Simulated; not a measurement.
# CH3F, r2SCANh: a self-consistent calculation at fixed positions

Program: an electronic-structure code (development build), plane waves with its own PAW datasets. The system is an isolated atom, molecule or cluster in a periodic box.

## Input

Lengths are in Å, energies in eV and positions fractional. Keys for the starting density, mixing and convergence are left out.

```yaml
crystal:
  lattice:
    - [13.183221, 0.0, 0.0]
    - [0.0, 13.648225, 0.0]
    - [0.0, 0.0, 13.517335]
  atoms:
    - { symbol: C, position: [0.519390671, 0.513488458, 0.493807644] }
    - { symbol: H, position: [0.559765414, 0.493802812, 0.570646878] }
    - { symbol: H, position: [0.545820378, 0.574764501, 0.457303905] }
    - { symbol: H, position: [0.440234586, 0.519644522, 0.510904673] }
    - { symbol: F, position: [0.520123441, 0.425235499, 0.429353122] }
kpoints:
  mp_grid: { grid: [1, 1, 1], shift: [0, 0, 0] }
magnetization:
  spin_polarized: false
scf:
  occupations: { method: gaussian, width: 0.1358 }
hamiltonian:
  pseudopotentials: { kind: paw }
  xc: r2scanh
basis:
  ecutwfc: 500
```

## Result

- Free energy: -1108.5411 eV per cell, -221.7082 eV per atom (its zero depends on the PAW datasets)
- Valence electrons: 14
- k-points at the start of the run: 1
- Spin: not polarised

Electrons near each atom are the smooth valence density's integral over a sphere (radii in Å: C 1.06, H 0.66, F 0.96). The spheres may overlap, only waves up to 11 Å⁻¹ are summed, and the values aren't ionic charges.

| Atom | Electrons |
|---|---|
| C 1 | 4.51 |
| H 2 | 0.76 |
| H 3 | 0.96 |
| H 4 | 0.91 |
| F 5 | 6.75 |

Long-wave Fourier components of the smooth valence density, as its integral over the cell times exp(-iG·r), in electrons:

| h k l | d, Å | Re | Im |
|---|---|---|---|
| 0 1 0 | 13.648 | -12.8 | -2.43 |
| 0 0 1 | 13.517 | -12.9 | -3.00 |
| 1 0 0 | 13.183 | -13.5 | 1.63 |
| 0 1 1 | 9.604 | 10.6 | 4.70 |
| 0 1 -1 | 9.604 | 13.1 | -0.51 |
| 1 1 0 | 9.482 | 12.6 | 0.92 |
| 1 -1 0 | 9.482 | 12.0 | -3.87 |
| 1 0 1 | 9.438 | 12.8 | 1.47 |
| 1 0 -1 | 9.438 | 12.1 | -4.41 |
| 1 1 1 | 7.763 | -10.7 | -3.43 |
| 1 1 -1 | 7.763 | -12.6 | 1.96 |
| 1 -1 1 | 7.763 | -12.6 | 0.98 |
| 1 -1 -1 | 7.763 | -9.60 | 5.82 |
| 0 2 0 | 6.824 | 9.72 | 4.08 |

This state isn't known to be the ground state.
